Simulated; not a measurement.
# MoCl6K2, PBE: a self-consistent calculation at fixed positions

Program: an electronic-structure code (development build), plane waves with its own PAW datasets. The cell is strained, with displaced atoms. It was generated, and needn't be a real material.

## Input

Lengths are in Å, energies in eV and positions fractional. Keys for the starting density, mixing and convergence are left out.

```yaml
crystal:
  lattice:
    - [-0.053325, 4.862794, 4.816631]
    - [4.915375, -0.045135, 4.808441]
    - [4.914121, 4.85335, -0.04388]
  atoms:
    - { symbol: Mo, position: [0.98482, 0.005235, 0.000357] }
    - { symbol: Cl, position: [0.780081, 0.219992, 0.222051] }
    - { symbol: Cl, position: [0.220657, 0.755871, 0.217779] }
    - { symbol: Cl, position: [0.309655, 0.698987, 0.758019] }
    - { symbol: Cl, position: [0.748384, 0.220154, 0.796553] }
    - { symbol: Cl, position: [0.22813, 0.250005, 0.718982] }
    - { symbol: Cl, position: [0.794044, 0.750452, 0.248481] }
    - { symbol: K, position: [0.276387, 0.242947, 0.241079] }
    - { symbol: K, position: [0.717411, 0.746221, 0.726852] }
kpoints:
  mp_grid: { grid: [3, 3, 3], shift: [0.0, 0.5, 0.5] }
magnetization:
  spin_polarized: false
scf:
  occupations: { method: fermi_dirac }
  lower_state_search: "off"
hamiltonian:
  pseudopotentials: { kind: paw }
  xc: pbe
basis:
  ecutwfc: 420
```

## Result

- Free energy: -14518.9119 eV per cell, -1613.2124 eV per atom (its zero depends on the PAW datasets)
- Energy extrapolated to zero smearing: -14518.7554 eV per cell
- Valence electrons: 74
- k-points at the start of the run: 14
- Spin: not polarised

Electrons near each atom are the smooth valence density's integral over a sphere (radii in Å: Mo 1.40, Cl 1.28, K 1.40). The spheres may overlap, only waves up to 11 Å⁻¹ are summed, and the values aren't ionic charges.

| Atom | Electrons |
|---|---|
| Mo 1 | 13.25 |
| Cl 2 | 6.38 |
| Cl 3 | 6.36 |
| Cl 4 | 6.21 |
| Cl 5 | 6.40 |
| Cl 6 | 6.26 |
| Cl 7 | 6.39 |
| K 8 | 7.80 |
| K 9 | 7.83 |

Long-wave Fourier components of the smooth valence density, as its integral over the cell times exp(-iG·r), in electrons:

| h k l | d, Å | Re | Im |
|---|---|---|---|
| 1 0 0 | 5.667 | 11.0 | 1.06 |
| 0 1 0 | 5.655 | 12.1 | -0.33 |
| 0 0 1 | 5.654 | 13.8 | -0.12 |
| 1 1 1 | 5.586 | 22.1 | 1.69 |
| 0 1 1 | 4.941 | 8.42 | -4.28 |
| 1 0 1 | 4.880 | 8.07 | -3.14 |
| 1 1 0 | 4.834 | 8.18 | 2.25 |
| 1 -1 0 | 3.492 | 12.6 | 4.62 |
| 1 0 -1 | 3.474 | 11.8 | 5.47 |
| 1 1 2 | 3.453 | 11.3 | 2.88 |
| 0 1 -1 | 3.447 | 11.9 | 0.49 |
| 1 2 1 | 3.437 | 11.6 | 1.29 |
| 2 1 1 | 3.422 | 11.5 | -0.34 |
| 1 -1 -1 | 2.986 | 9.79 | 0.63 |

This state isn't known to be the ground state.
